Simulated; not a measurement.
# K2H2F4, r2SCAN: a self-consistent calculation at fixed positions

Program: an electronic-structure code (development build), plane waves with its own PAW datasets. The cell is disordered. It was generated, and needn't be a real material.

## Input

Lengths are in Å, energies in eV and positions fractional. Keys for the starting density, mixing and convergence are left out.

```yaml
crystal:
  lattice:
    - [4.62419, 0.050532, -0.15374]
    - [-0.04093, 5.049255, 0.928851]
    - [0.998866, 0.011527, 5.038786]
  atoms:
    - { symbol: K, position: [0.627985, 0.863808, 0.410617] }
    - { symbol: K, position: [0.031064, 0.514289, 0.91026] }
    - { symbol: H, position: [0.880084, 0.036666, 0.937867] }
    - { symbol: H, position: [0.151721, 0.979662, 0.193047] }
    - { symbol: F, position: [0.523818, 0.769864, 0.943203] }
    - { symbol: F, position: [0.501312, 0.276759, 0.060289] }
    - { symbol: F, position: [0.292744, 0.334467, 0.471551] }
    - { symbol: F, position: [0.660519, 0.180501, 0.768893] }
kpoints:
  mp_grid: { grid: [4, 4, 4], shift: [0.0, 0.0, 0.0] }
magnetization:
  spin_polarized: false
scf:
  occupations: { method: fermi_dirac, width: 0.0212 }
  lower_state_search: "off"
hamiltonian:
  pseudopotentials: { kind: paw }
  xc: r2scan
basis:
  ecutwfc: 500
```

## Result

- Free energy: -6350.1377 eV per cell, -793.7672 eV per atom (its zero depends on the PAW datasets)
- Energy extrapolated to zero smearing: -6350.1267 eV per cell
- Valence electrons: 48
- k-points at the start of the run: 36
- Spin: not polarised

Electrons near each atom are the smooth valence density's integral over a sphere (radii in Å: K 1.40, H 0.66, F 0.96). The spheres may overlap, only waves up to 11 Å⁻¹ are summed, and the values aren't ionic charges.

| Atom | Electrons |
|---|---|
| K 1 | 7.85 |
| K 2 | 7.86 |
| H 3 | 0.40 |
| H 4 | 0.46 |
| F 5 | 6.66 |
| F 6 | 6.51 |
| F 7 | 6.57 |
| F 8 | 6.54 |

Long-wave Fourier components of the smooth valence density, as its integral over the cell times exp(-iG·r), in electrons:

| h k l | d, Å | Re | Im |
|---|---|---|---|
| 0 1 0 | 5.049 | -1.71 | -5.44 |
| 0 0 1 | 4.985 | 7.46 | 4.61 |
| 1 0 0 | 4.564 | -14.9 | 3.43 |
| 0 1 1 | 3.920 | -2.14 | -0.78 |
| 1 0 1 | 3.682 | -4.98 | 5.08 |
| 1 -1 0 | 3.443 | -3.34 | 7.28 |
| 1 1 0 | 3.331 | -11.4 | 9.82 |
| 0 1 -1 | 3.264 | -6.07 | 3.26 |
| 1 1 1 | 3.140 | 3.15 | 0.57 |
| 1 0 -1 | 3.120 | 2.63 | 0.90 |
| 1 -1 1 | 2.834 | -9.96 | -13.9 |
| 1 -1 -1 | 2.832 | -7.56 | 4.61 |
| 0 2 0 | 2.525 | -10.4 | 6.76 |
| 1 1 -1 | 2.506 | 4.85 | -4.07 |

This state isn't known to be the ground state.
